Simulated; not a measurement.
# Pb2Pd2O4, r2SCAN: a self-consistent calculation at fixed positions

Program: an electronic-structure code (development build), plane waves with its own PAW datasets. The cell is strained, with displaced atoms. It was generated, and needn't be a real material.

## Input

Lengths are in Å, energies in eV and positions fractional. Keys for the starting density, mixing and convergence are left out.

```yaml
crystal:
  lattice:
    - [-0.024427, 0.00532, 4.718297]
    - [4.732476, -2.782256, 2.331236]
    - [4.7142, 2.708308, -2.380825]
  atoms:
    - { symbol: Pb, position: [0.030624, 0.745898, 0.25874] }
    - { symbol: Pb, position: [0.969316, 0.247932, 0.747116] }
    - { symbol: Pd, position: [0.491575, 0.002923, 0.501396] }
    - { symbol: Pd, position: [0.466671, 0.505315, 0.984448] }
    - { symbol: O, position: [0.99447, 0.351428, 0.361239] }
    - { symbol: O, position: [0.479404, 0.154519, 0.134627] }
    - { symbol: O, position: [0.009243, 0.645241, 0.63969] }
    - { symbol: O, position: [0.497726, 0.848728, 0.859703] }
kpoints:
  mp_grid: { grid: [5, 4, 4], shift: [0.5, 0.5, 0.0] }
magnetization:
  spin_polarized: false
scf:
  occupations: { method: fermi_dirac }
  lower_state_search: "off"
hamiltonian:
  pseudopotentials: { kind: paw }
  xc: r2scan
basis:
  ecutwfc: 500
```

## Result

- Free energy: -40084.2609 eV per cell, -5010.5326 eV per atom (its zero depends on the PAW datasets)
- Energy extrapolated to zero smearing: -40084.2539 eV per cell
- Valence electrons: 88
- k-points at the start of the run: 40
- Spin: not polarised

Electrons near each atom are the smooth valence density's integral over a sphere (radii in Å: Pb 1.40, Pd 1.40, O 0.95). The spheres may overlap, only waves up to 11 Å⁻¹ are summed, and the values aren't ionic charges.

| Atom | Electrons |
|---|---|
| Pb 1 | 11.96 |
| Pb 2 | 11.98 |
| Pd 3 | 17.34 |
| Pd 4 | 17.56 |
| O 5 | 5.65 |
| O 6 | 5.67 |
| O 7 | 5.71 |
| O 8 | 5.65 |

Long-wave Fourier components of the smooth valence density, as the integral over the cell of the density times exp(-iG·r), in electrons:

| h k l | d, Å | Re | Im |
|---|---|---|---|
| 0 1 0 | 4.782 | -0.44 | 0.07 |
| 0 1 1 | 4.723 | -13.9 | -0.55 |
| 0 0 1 | 4.718 | -0.73 | 1.73 |
| 1 0 -1 | 4.239 | -10.0 | -0.91 |
| 1 1 0 | 4.203 | -8.75 | 1.66 |
| 1 0 0 | 3.583 | -8.61 | -4.20 |
| 1 1 -1 | 3.576 | 8.74 | 0.52 |
| 1 -1 -1 | 2.880 | 37.4 | 2.69 |
| 1 2 0 | 2.854 | -36.3 | -2.20 |
| 1 0 -2 | 2.848 | -35.5 | -1.38 |
| 1 1 1 | 2.830 | 34.7 | 3.45 |
| 0 2 1 | 2.750 | 0.11 | 0.96 |
| 0 1 -1 | 2.748 | -18.4 | 0.91 |
| 0 1 2 | 2.714 | -0.81 | -2.22 |

This state isn't known to be the ground state.
